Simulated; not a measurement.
# Cs2S6Y2Zn2, LDA: a self-consistent calculation at fixed positions

Program: an electronic-structure code (development build), plane waves with its own PAW datasets. The cell is a known structure type with other elements put in, then strained and with its atoms displaced. It was generated, and needn't be a real material.

## Input

Lengths are in Å, energies in eV and positions fractional. Keys for the starting density, mixing and convergence are left out.

```yaml
crystal:
  lattice:
    - [4.097827, 0.071996, -0.017393]
    - [1.911434, -7.651725, -0.023738]
    - [0.045902, -0.020789, -10.559584]
  atoms:
    - { symbol: Cs, position: [0.724973, 0.531338, 0.750793] }
    - { symbol: Cs, position: [0.273165, 0.483132, 0.254529] }
    - { symbol: S, position: [0.397884, 0.24163, 0.936755] }
    - { symbol: S, position: [0.621653, 0.770901, 0.437786] }
    - { symbol: S, position: [0.617518, 0.765813, 0.059483] }
    - { symbol: S, position: [0.37607, 0.247785, 0.551418] }
    - { symbol: "Y", position: [0.005205, 0.000416, 0.998219] }
    - { symbol: "Y", position: [0.002236, 0.991753, 0.50788] }
    - { symbol: S, position: [0.056157, 0.892586, 0.744685] }
    - { symbol: S, position: [0.925056, 0.114381, 0.257321] }
    - { symbol: Zn, position: [0.473756, 0.074935, 0.749876] }
    - { symbol: Zn, position: [0.554409, 0.904041, 0.248745] }
kpoints:
  mp_grid: { grid: [5, 3, 2], shift: [0.0, 0.0, 0.5] }
magnetization:
  spin_polarized: false
scf:
  occupations: { method: fermi_dirac }
  lower_state_search: "off"
hamiltonian:
  pseudopotentials: { kind: paw }
  xc: lda
basis:
  ecutwfc: 420
```

## Result

- Free energy: -30228.5824 eV per cell, -2519.0485 eV per atom (its zero depends on the PAW datasets)
- Energy extrapolated to zero smearing: -30228.5824 eV per cell
- Valence electrons: 100
- k-points at the start of the run: 15
- Spin: not polarised

Electrons near each atom are the smooth valence density's integral over a sphere (radii in Å: Cs 1.40, S 1.32, Y 1.40, Zn 1.40). The spheres may overlap, only waves up to 11 Å⁻¹ are summed, and the values aren't ionic charges.

| Atom | Electrons |
|---|---|
| Cs 1 | 6.67 |
| Cs 2 | 6.68 |
| S 3 | 5.28 |
| S 4 | 5.37 |
| S 5 | 5.33 |
| S 6 | 5.23 |
| Y 7 | 8.76 |
| Y 8 | 8.83 |
| S 9 | 5.38 |
| S 10 | 5.27 |
| Zn 11 | 11.30 |
| Zn 12 | 11.43 |

Long-wave Fourier components of the smooth valence density, as its integral over the cell times exp(-iG·r), in electrons:

| h k l | d, Å | Re | Im |
|---|---|---|---|
| 0 0 1 | 10.559 | -0.69 | 0.34 |
| 0 1 0 | 7.684 | 33.3 | 2.05 |
| 0 1 1 | 6.225 | 9.84 | 0.99 |
| 0 1 -1 | 6.201 | -9.92 | -1.27 |
| 0 0 2 | 5.280 | -12.0 | 0.35 |
| 0 1 2 | 4.360 | 3.19 | -2.08 |
| 0 1 -2 | 4.343 | 1.32 | -0.60 |
| 1 0 0 | 3.993 | -10.7 | 2.00 |
| 1 1 0 | 3.923 | -8.51 | 1.37 |
| 0 2 0 | 3.842 | 17.1 | 2.16 |
| 1 0 1 | 3.744 | 1.91 | 0.51 |
| 1 0 -1 | 3.726 | -3.18 | 0.24 |
| 1 1 1 | 3.689 | -2.26 | -0.20 |
| 1 1 -1 | 3.666 | 2.38 | -1.05 |

This state isn't known to be the ground state.
